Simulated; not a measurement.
# Pt2LaAl3Ag3SI, a composed functional: a self-consistent calculation at fixed positions

Program: an electronic-structure code (development build), plane waves with its own PAW datasets. The cell is a stack of two films. It was generated, and needn't be a real material.

## Input

Lengths are in Å, energies in eV and positions fractional. Keys for the starting density, mixing and convergence are left out.

```yaml
crystal:
  lattice:
    - [4.491936, -0.001855, 0.002565]
    - [0.002117, -5.052265, 1.5e-05]
    - [0.005587, -2.9e-05, 9.83039]
  atoms:
    - { symbol: Pt, position: [0.814774, 0.51678, 0.391385] }
    - { symbol: Pt, position: [0.806961, 0.008151, 0.246063] }
    - { symbol: La, position: [0.804381, 0.543108, 0.095243] }
    - { symbol: Al, position: [0.312449, 0.01382, 0.080731] }
    - { symbol: Al, position: [0.323756, 0.280665, 0.319968] }
    - { symbol: Al, position: [0.313843, 0.780421, 0.320522] }
    - { symbol: Ag, position: [0.985255, 0.716934, 0.853923] }
    - { symbol: Ag, position: [0.979872, 0.225406, 0.598343] }
    - { symbol: Ag, position: [0.47878, 0.700919, 0.617159] }
    - { symbol: S, position: [0.966598, 0.682688, 0.62143] }
    - { symbol: I, position: [0.491417, 0.225245, 0.86117] }
kpoints:
  mp_grid: { grid: [4, 4, 2], shift: [0.5, 0.0, 0.0] }
magnetization:
  spin_polarized: false
scf:
  occupations: { method: fermi_dirac }
  lower_state_search: "off"
hamiltonian:
  pseudopotentials: { kind: paw }
  xc: { exchange: { rpw86: 0.14, b88: 0.86 }, correlation: lda }
basis:
  ecutwfc: 420
```

## Result

- Free energy: -64848.7906 eV per cell, -5895.3446 eV per atom (its zero depends on the PAW datasets)
- Energy extrapolated to zero smearing: -64848.7360 eV per cell
- Valence electrons: 136
- k-points at the start of the run: 16
- Spin: not polarised

Electrons near each atom are the smooth valence density's integral over a sphere (radii in Å: Pt 1.40, La 1.40, Al 1.40, Ag 1.40, S 1.32, I 1.40). The spheres may overlap, only waves up to 11 Å⁻¹ are summed, and the values aren't ionic charges.

| Atom | Electrons |
|---|---|
| Pt 1 | 17.21 |
| Pt 2 | 17.18 |
| La 3 | 8.46 |
| Al 4 | 2.22 |
| Al 5 | 2.32 |
| Al 6 | 2.36 |
| Ag 7 | 18.26 |
| Ag 8 | 18.14 |
| Ag 9 | 18.35 |
| S 10 | 5.92 |
| I 11 | 15.24 |

Long-wave Fourier components of the smooth valence density, as its integral over the cell times exp(-iG·r), in electrons:

| h k l | d, Å | Re | Im |
|---|---|---|---|
| 0 0 1 | 9.830 | -15.6 | 13.8 |
| 0 1 0 | 5.052 | -10.8 | 8.45 |
| 0 0 2 | 4.915 | -9.95 | 1.51 |
| 0 1 1 | 4.494 | 4.71 | -6.26 |
| 0 1 -1 | 4.494 | 14.1 | 6.37 |
| 1 0 0 | 4.492 | 17.7 | 30.4 |
| 1 0 1 | 4.087 | 15.3 | -9.51 |
| 1 0 -1 | 4.084 | -25.5 | -0.36 |
| 0 1 2 | 3.523 | -14.4 | -9.73 |
| 0 1 -2 | 3.523 | -16.6 | 3.07 |
| 1 1 0 | 3.358 | -2.72 | -2.96 |
| 1 -1 0 | 3.356 | -1.16 | -6.26 |
| 1 0 2 | 3.318 | -6.40 | -4.08 |
| 1 0 -2 | 3.314 | 4.95 | -9.05 |

This state isn't known to be the ground state.
